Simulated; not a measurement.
# Sn2Sc2AuPd3, a composed functional: a self-consistent calculation at fixed positions

Program: an electronic-structure code (development build), plane waves with its own PAW datasets. The cell is a crystal's, with a point defect. It was generated, and needn't be a real material.

## Input

Lengths are in Å, energies in eV and positions fractional. Keys for the starting density, mixing and convergence are left out.

```yaml
crystal:
  lattice:
    - [-3.332309, 6.66365, 3.120999]
    - [3.393725, -0.064848, 3.312112]
    - [3.347875, 3.349107, -0.018998]
  atoms:
    - { symbol: Sn, position: [0.245154, 0.760907, 0.476984] }
    - { symbol: Sn, position: [0.761494, 0.250708, 0.497293] }
    - { symbol: Sc, position: [0.978346, 0.011214, 0.027049] }
    - { symbol: Sc, position: [0.497917, 0.512956, 0.019472] }
    - { symbol: Au, position: [0.10786, 0.367007, 0.21565] }
    - { symbol: Pd, position: [0.610348, 0.901086, 0.244705] }
    - { symbol: Pd, position: [0.381409, 0.193115, 0.726439] }
    - { symbol: Pd, position: [0.894472, 0.630685, 0.800015] }
kpoints:
  mp_grid: { grid: [1, 3, 3], shift: [0, 0, 0] }
magnetization:
  spin_polarized: false
scf:
  occupations: { method: gaussian, width: 0.101 }
hamiltonian:
  pseudopotentials: { kind: paw }
  xc:
    exchange: pbe
    correlation: pbe
    exx: [{ coeff: 0.316, omega: 1.126 }, { coeff: 0.048 }]
basis:
  ecutwfc: 420
```

## Result

The hybrid ran on the mesh above. Its free energy and density were then corrected to a 3×5×5 mesh, by adding the change that a PBE run showed between the two meshes.

- Free energy: -50415.3017 eV per cell, -6301.9127 eV per atom (its zero depends on the PAW datasets)
- Valence electrons: 123
- k-points at the start of the run: 5
- Spin: not polarised

Electrons near each atom are the smooth valence density's integral over a sphere (radii in Å: Sn 1.40, Sc 1.40, Au 1.40, Pd 1.40). The spheres may overlap, only waves up to 11 Å⁻¹ are summed, and the values aren't ionic charges.

| Atom | Electrons |
|---|---|
| Sn 1 | 12.32 |
| Sn 2 | 12.36 |
| Sc 3 | 9.61 |
| Sc 4 | 9.46 |
| Au 5 | 18.06 |
| Pd 6 | 17.38 |
| Pd 7 | 17.36 |
| Pd 8 | 17.48 |

Long-wave Fourier components of the smooth valence density, as its integral over the cell times exp(-iG·r), in electrons:

| h k l | d, Å | Re | Im |
|---|---|---|---|
| 1 0 0 | 7.547 | 2.84 | -0.12 |
| 1 0 1 | 4.063 | 6.16 | 3.09 |
| 0 1 1 | 4.045 | -3.77 | -3.40 |
| 0 1 0 | 4.027 | -2.20 | -5.33 |
| 1 -1 0 | 3.923 | -4.99 | 2.88 |
| 0 0 1 | 3.851 | 1.08 | -4.56 |
| 1 1 1 | 3.821 | -19.8 | -1.17 |
| 2 0 0 | 3.774 | 5.23 | 2.86 |
| 2 0 1 | 3.355 | -16.3 | -1.50 |
| 1 -1 -1 | 3.355 | -18.9 | -3.80 |
| 1 1 0 | 3.272 | -17.5 | 5.53 |
| 2 -1 0 | 3.109 | -5.00 | -4.54 |
| 1 0 -1 | 3.023 | 4.56 | 2.79 |
| 2 1 1 | 3.002 | -9.04 | 2.94 |

This state isn't known to be the ground state.
